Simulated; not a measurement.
# AgIr2Br2, r2SCAN: a self-consistent calculation at fixed positions

Program: an electronic-structure code (development build), plane waves with its own PAW datasets. The cell is a known structure type with other elements put in, at an estimated volume. It was generated, and needn't be a real material.

## Input

Lengths are in Å, energies in eV and positions fractional. Keys for the starting density, mixing and convergence are left out.

```yaml
crystal:
  lattice:
    - [-4.181526, 0.0, 0.0]
    - [0.0, -4.328335, 4.328335]
    - [0.0, 4.328335, 4.328335]
  atoms:
    - { symbol: Ag, position: [0.0, 0.0, 0.0] }
    - { symbol: Ir, position: [0.0, 0.75, 0.25] }
    - { symbol: Ir, position: [0.0, 0.25, 0.75] }
    - { symbol: Br, position: [0.5, 0.233, 0.233] }
    - { symbol: Br, position: [0.5, 0.767, 0.767] }
kpoints:
  mp_grid: { grid: [4, 3, 3], shift: [0.5, 0.0, 0.0] }
magnetization:
  spin_polarized: false
scf:
  occupations: { method: gaussian, width: 0.0255 }
  lower_state_search: "off"
hamiltonian:
  pseudopotentials: { kind: paw }
  xc: r2scan
basis:
  ecutwfc: 500
```

## Result

- Free energy: -37072.7282 eV per cell, -7414.5456 eV per atom (its zero depends on the PAW datasets)
- Energy extrapolated to zero smearing: -37072.7266 eV per cell
- Valence electrons: 67
- k-points at the start of the run: 8
- Spin: not polarised

Electrons near each atom are the smooth valence density's integral over a sphere (radii in Å: Ag 1.40, Ir 1.40, Br 1.40). The spheres may overlap, only waves up to 11 Å⁻¹ are summed, and the values aren't ionic charges.

| Atom | Electrons |
|---|---|
| Ag 1 | 18.77 |
| Ir 2 | 15.73 |
| Ir 3 | 15.73 |
| Br 4 | 5.90 |
| Br 5 | 5.90 |

Long-wave Fourier components of the smooth valence density, as its integral over the cell times exp(-iG·r), in electrons:

| h k l | d, Å | Re | Im |
|---|---|---|---|
| 0 0 1 | 6.121 | 18.2 | 0.00 |
| 0 1 0 | 6.121 | 18.2 | 0.00 |
| 0 1 1 | 4.328 | 32.0 | 0.00 |
| 0 1 -1 | 4.328 | -1.57 | 0.00 |
| 1 0 0 | 4.181 | 31.5 | 0.00 |
| 1 0 1 | 3.453 | 13.1 | 0.00 |
| 1 0 -1 | 3.453 | 13.1 | 0.00 |
| 1 1 0 | 3.453 | 13.1 | 0.00 |
| 1 -1 0 | 3.453 | 13.1 | 0.00 |
| 0 0 2 | 3.061 | -13.3 | 0.00 |
| 0 2 0 | 3.061 | -13.3 | 0.00 |
| 1 1 1 | 3.007 | 38.0 | 0.00 |
| 1 1 -1 | 3.007 | -13.1 | 0.00 |
| 1 -1 1 | 3.007 | -13.1 | 0.00 |

This state isn't known to be the ground state.
